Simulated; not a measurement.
# F6ZrTl2Mo, LDA +U: a self-consistent calculation at fixed positions

Program: an electronic-structure code (development build), plane waves with its own PAW datasets. The cell is a known structure type with other elements put in, at an estimated volume. It was generated, and needn't be a real material.

## Input

Lengths are in Å, energies in eV and positions fractional. Keys for the starting density, mixing and convergence are left out.

```yaml
crystal:
  lattice:
    - [0.0, 4.28207329, 4.28207329]
    - [4.28207329, 0.0, 4.28207329]
    - [4.28207329, 4.28207329, 0.0]
  atoms:
    - { symbol: F, position: [0.773, 0.227, 0.227] }
    - { symbol: F, position: [0.227, 0.773, 0.227] }
    - { symbol: F, position: [0.227, 0.773, 0.773] }
    - { symbol: F, position: [0.773, 0.227, 0.773] }
    - { symbol: F, position: [0.227, 0.227, 0.773] }
    - { symbol: F, position: [0.773, 0.773, 0.227] }
    - { symbol: Zr, position: [0.5, 0.5, 0.5] }
    - { symbol: Tl, position: [0.25, 0.25, 0.25] }
    - { symbol: Tl, position: [0.75, 0.75, 0.75] }
    - { symbol: Mo, position: [0.0, 0.0, 0.0] }
kpoints:
  mp_grid: { grid: [4, 4, 4], shift: [0.0, 0.0, 0.0] }
magnetization:
  spin_polarized: true
  magnetic_field: -4.33
scf:
  occupations: { method: fermi_dirac }
hamiltonian:
  pseudopotentials: { kind: paw }
  xc: lda
  hubbard:
    projectors: all-electron-ortho-atomic
    sites: [{ species: Mo, l: d, u_eff: 0.92 }]
basis:
  ecutwfc: 420
```

## Result

- Free energy: -35976.2766 eV per cell, -3597.6277 eV per atom (its zero depends on the PAW datasets)
- Energy extrapolated to zero smearing: -35976.1791 eV per cell
- Valence electrons: 94
- k-points at the start of the run: 8
- Spin: collinear
- Total spin moment of the cell: about -0.8 μB

Electrons near each atom are the smooth valence density's integral over a sphere (radii in Å: F 0.96, Zr 1.40, Tl 1.40, Mo 1.40). The spheres may overlap, only waves up to 11 Å⁻¹ are summed, and the values aren't ionic charges. The spin moments are the program's own, from other spheres that don't overlap.

| Atom | Electrons | Spin moment, μB |
|---|---|---|
| F 1 | 6.73 | -0.03 |
| F 2 | 6.73 | -0.03 |
| F 3 | 6.73 | -0.03 |
| F 4 | 6.73 | -0.03 |
| F 5 | 6.73 | -0.03 |
| F 6 | 6.73 | -0.03 |
| Zr 7 | 9.88 | 0.73 |
| Tl 8 | 11.17 | 0.04 |
| Tl 9 | 11.17 | 0.04 |
| Mo 10 | 13.58 | -1.31 |

Eigenvalues of the Hubbard occupation matrices (spin up; spin down):

- Mo 10 4d: 0.20 0.20 0.20 0.24 0.24; 0.26 0.26 0.95 0.95 0.95

Long-wave Fourier components of the smooth valence density, as its integral over the cell times exp(-iG·r), in electrons:

| h k l | d, Å | Re | Im |
|---|---|---|---|
| 0 0 1 | 4.944 | 7.57 | 0.00 |
| 0 1 0 | 4.944 | 7.57 | 0.00 |
| 1 0 0 | 4.944 | 7.57 | 0.00 |
| 1 1 1 | 4.944 | 7.57 | 0.00 |
| 0 1 1 | 4.282 | 12.6 | 0.00 |
| 1 0 1 | 4.282 | 12.6 | 0.00 |
| 1 1 0 | 4.282 | 12.6 | 0.00 |
| 0 1 -1 | 3.028 | 17.6 | 0.00 |
| 1 0 -1 | 3.028 | 17.6 | 0.00 |
| 1 1 2 | 3.028 | 17.6 | 0.00 |
| 1 2 1 | 3.028 | 17.6 | 0.00 |
| 1 -1 0 | 3.028 | 17.6 | 0.00 |
| 2 1 1 | 3.028 | 17.6 | 0.00 |
| 0 1 2 | 2.582 | 0.30 | 0.00 |

This state isn't known to be the ground state.
